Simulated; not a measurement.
# K2S6Mn2, LDA: a self-consistent calculation at fixed positions

Program: an electronic-structure code (development build), plane waves with its own PAW datasets. The cell is a known structure type with other elements put in, at an estimated volume. It was generated, and needn't be a real material.

## Input

Lengths are in Å, energies in eV and positions fractional. Keys for the starting density, mixing and convergence are left out.

```yaml
crystal:
  lattice:
    - [6.74493658, 0.0, 0.0]
    - [-3.37246779, 5.84128601, 0.0]
    - [0.0, 0.0, 5.65920432]
  atoms:
    - { symbol: K, position: [0.3333, 0.6667, 0.75] }
    - { symbol: K, position: [0.6666, 0.3333, 0.25] }
    - { symbol: S, position: [0.1686, 0.3372, 0.25] }
    - { symbol: S, position: [0.8314, 0.1686, 0.75] }
    - { symbol: S, position: [0.6628, 0.8314, 0.25] }
    - { symbol: S, position: [0.8314, 0.6628, 0.75] }
    - { symbol: S, position: [0.1686, 0.8314, 0.25] }
    - { symbol: S, position: [0.3372, 0.1686, 0.75] }
    - { symbol: Mn, position: [0.0, 0.0, 0.0] }
    - { symbol: Mn, position: [0.0, 0.0, 0.5] }
kpoints:
  mp_grid: { grid: [3, 3, 3], shift: [0.0, 0.0, 0.5] }
magnetization:
  spin_polarized: false
scf:
  occupations: { method: fermi_dirac, width: 0.0544 }
  lower_state_search: "off"
hamiltonian:
  pseudopotentials: { kind: paw }
  xc: lda
basis:
  ecutwfc: 420
```

## Result

- Free energy: -15896.1477 eV per cell, -1589.6148 eV per atom (its zero depends on the PAW datasets)
- Energy extrapolated to zero smearing: -15896.0725 eV per cell
- Valence electrons: 84
- k-points at the start of the run: 8
- Spin: not polarised

Electrons near each atom are the smooth valence density's integral over a sphere (radii in Å: K 1.40, S 1.32, Mn 1.40). The spheres may overlap, only waves up to 11 Å⁻¹ are summed, and the values aren't ionic charges.

| Atom | Electrons |
|---|---|
| K 1 | 7.82 |
| K 2 | 7.82 |
| S 3 | 5.11 |
| S 4 | 5.11 |
| S 5 | 5.11 |
| S 6 | 5.11 |
| S 7 | 5.11 |
| S 8 | 5.11 |
| Mn 9 | 14.58 |
| Mn 10 | 14.58 |

Long-wave Fourier components of the smooth valence density, as its integral over the cell times exp(-iG·r), in electrons:

| h k l | d, Å | Re | Im |
|---|---|---|---|
| 1 0 0 | 5.841 | 23.8 | 0.00 |
| 1 -1 0 | 5.841 | 23.8 | 0.00 |
| 0 1 0 | 5.841 | 23.8 | 0.00 |
| 1 0 1 | 4.064 | 4.11 | 0.00 |
| 1 0 -1 | 4.064 | -4.11 | 0.00 |
| 1 -1 1 | 4.064 | -4.11 | 0.00 |
| 1 -1 -1 | 4.064 | 4.11 | 0.00 |
| 0 1 1 | 4.064 | -4.11 | 0.00 |
| 0 1 -1 | 4.064 | 4.11 | 0.00 |
| 2 -1 0 | 3.373 | 26.8 | 0.01 |
| 1 1 0 | 3.373 | 26.8 | 0.00 |
| 1 -2 0 | 3.373 | 26.8 | 0.00 |
| 2 0 0 | 2.921 | 8.12 | 0.00 |
| 2 -2 0 | 2.921 | 8.12 | 0.00 |

This state isn't known to be the ground state.
